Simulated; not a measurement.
# HgF2, PBE: a self-consistent calculation at fixed positions

Program: an electronic-structure code (development build), plane waves with its own PAW datasets. The cell matches entry 1010580 of the Crystallography Open Database, at 1.001 times its volume per atom.

## Input

Lengths are in Å, energies in eV and positions fractional. Keys for the starting density, mixing and convergence are left out.

```yaml
crystal:
  lattice:
    - [0.0, 2.77096, 2.77096]
    - [2.77096, 0.0, 2.77096]
    - [2.77096, 2.77096, 0.0]
  atoms:
    - { symbol: Hg, position: [0.0, 0.0, 0.0] }
    - { symbol: F, position: [0.25, 0.25, 0.25] }
    - { symbol: F, position: [0.75, 0.75, 0.75] }
kpoints:
  mp_grid: { grid: [6, 6, 6], shift: [0.0, 0.0, 0.0] }
magnetization:
  spin_polarized: false
scf:
  occupations: { method: fermi_dirac }
  lower_state_search: "off"
hamiltonian:
  pseudopotentials: { kind: paw }
  xc: pbe
basis:
  ecutwfc: 420
```

## Result

- Free energy: -15428.7747 eV per cell, -5142.9249 eV per atom (its zero depends on the PAW datasets)
- Energy extrapolated to zero smearing: -15428.7743 eV per cell
- Valence electrons: 34
- k-points at the start of the run: 16
- Spin: not polarised

Electrons near each atom are the smooth valence density's integral over a sphere (radii in Å: Hg 1.40, F 0.96). The spheres may overlap, only waves up to 11 Å⁻¹ are summed, and the values aren't ionic charges.

| Atom | Electrons |
|---|---|
| Hg 1 | 18.29 |
| F 2 | 6.65 |
| F 3 | 6.65 |

Long-wave Fourier components of the smooth valence density, as its integral over the cell times exp(-iG·r), in electrons:

| h k l | d, Å | Re | Im |
|---|---|---|---|
| 0 0 1 | 3.200 | 13.1 | 0.00 |
| 0 1 0 | 3.200 | 13.1 | 0.00 |
| 1 0 0 | 3.200 | 13.1 | 0.00 |
| 1 1 1 | 3.200 | 13.1 | 0.00 |
| 0 1 1 | 2.771 | 1.20 | 0.00 |
| 1 0 1 | 2.771 | 1.20 | 0.00 |
| 1 1 0 | 2.771 | 1.20 | 0.00 |
| 0 1 -1 | 1.959 | 15.4 | 0.00 |
| 1 0 -1 | 1.959 | 15.4 | 0.00 |
| 1 1 2 | 1.959 | 15.4 | 0.00 |
| 1 -1 0 | 1.959 | 15.4 | 0.00 |
| 1 2 1 | 1.959 | 15.4 | 0.00 |
| 2 1 1 | 1.959 | 15.4 | 0.00 |
| 0 1 2 | 1.671 | 5.66 | 0.00 |

This state isn't known to be the ground state.
